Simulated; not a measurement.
# Ta2Mn4, r2SCAN0: a self-consistent calculation at fixed positions

Program: an electronic-structure code (development build), plane waves with its own PAW datasets. The cell is a known structure type with other elements put in, at an estimated volume. It was generated, and needn't be a real material.

## Input

Lengths are in Å, energies in eV and positions fractional. Keys for the starting density, mixing and convergence are left out.

```yaml
crystal:
  lattice:
    - [0.0, 3.61304154, 3.61304154]
    - [3.61304154, 0.0, 3.61304154]
    - [3.61304154, 3.61304154, 0.0]
  atoms:
    - { symbol: Ta, position: [0.0, 0.0, 0.0], spin: 0.0 }
    - { symbol: Ta, position: [0.25, 0.25, 0.25], spin: 0.0 }
    - { symbol: Mn, position: [0.625, 0.625, 0.625], spin: 4.5 }
    - { symbol: Mn, position: [0.125, 0.625, 0.625], spin: 4.5 }
    - { symbol: Mn, position: [0.625, 0.625, 0.125], spin: 4.5 }
    - { symbol: Mn, position: [0.625, 0.125, 0.625], spin: 4.5 }
kpoints:
  mp_grid: { grid: [3, 3, 3], shift: [0, 0, 0] }
magnetization:
  spin_polarized: true
scf:
  occupations: { method: fermi_dirac }
hamiltonian:
  pseudopotentials: { kind: paw }
  xc: r2scan0
basis:
  ecutwfc: 500
```

## Result

The hybrid ran on the mesh above. Its free energy and density were then corrected to a 4×4×4 mesh, by adding the change that an r2SCAN run showed between the two meshes.

- Free energy: -35489.0623 eV per cell, -5914.8437 eV per atom (its zero depends on the PAW datasets)
- Valence electrons: 86
- Spin: collinear
- Total spin moment of the cell: about 6.6 μB

Electrons near each atom are the smooth valence density's integral over a sphere (radii in Å: Ta 1.40, Mn 1.40). The spheres may overlap, only waves up to 11 Å⁻¹ are summed, and the values aren't ionic charges. The spin moments are the program's own, from other spheres that don't overlap.

| Atom | Electrons | Spin moment, μB |
|---|---|---|
| Ta 1 | 10.96 | -0.55 |
| Ta 2 | 10.96 | -0.55 |
| Mn 3 | 14.56 | -3.98 |
| Mn 4 | 14.58 | 3.95 |
| Mn 5 | 14.58 | 3.94 |
| Mn 6 | 14.58 | 3.94 |

Long-wave Fourier components of the smooth valence density, as the integral over the cell of the density times exp(-iG·r), in electrons:

| h k l | d, Å | Re | Im |
|---|---|---|---|
| 0 1 0 | 4.172 | -8.34 | 8.35 |
| 1 0 0 | 4.172 | -8.33 | 8.33 |
| 0 0 1 | 4.172 | -8.33 | 8.33 |
| 1 1 1 | 4.172 | -8.35 | -8.35 |
| 1 1 0 | 3.613 | 0.00 | 0.11 |
| 0 1 1 | 3.613 | 0.00 | 0.11 |
| 1 0 1 | 3.613 | 0.00 | 0.09 |
| 1 2 1 | 2.555 | 10.4 | 0.00 |
| 1 -1 0 | 2.555 | 10.3 | 0.00 |
| 2 1 1 | 2.555 | 10.4 | 0.00 |
| 0 1 -1 | 2.555 | 10.3 | 0.00 |
| 1 0 -1 | 2.555 | 10.3 | 0.00 |
| 1 1 2 | 2.555 | 10.4 | 0.00 |
| 1 2 0 | 2.179 | 15.4 | 15.4 |

This state isn't known to be the ground state. The atoms' spin moments are those before the correction to the finer mesh.
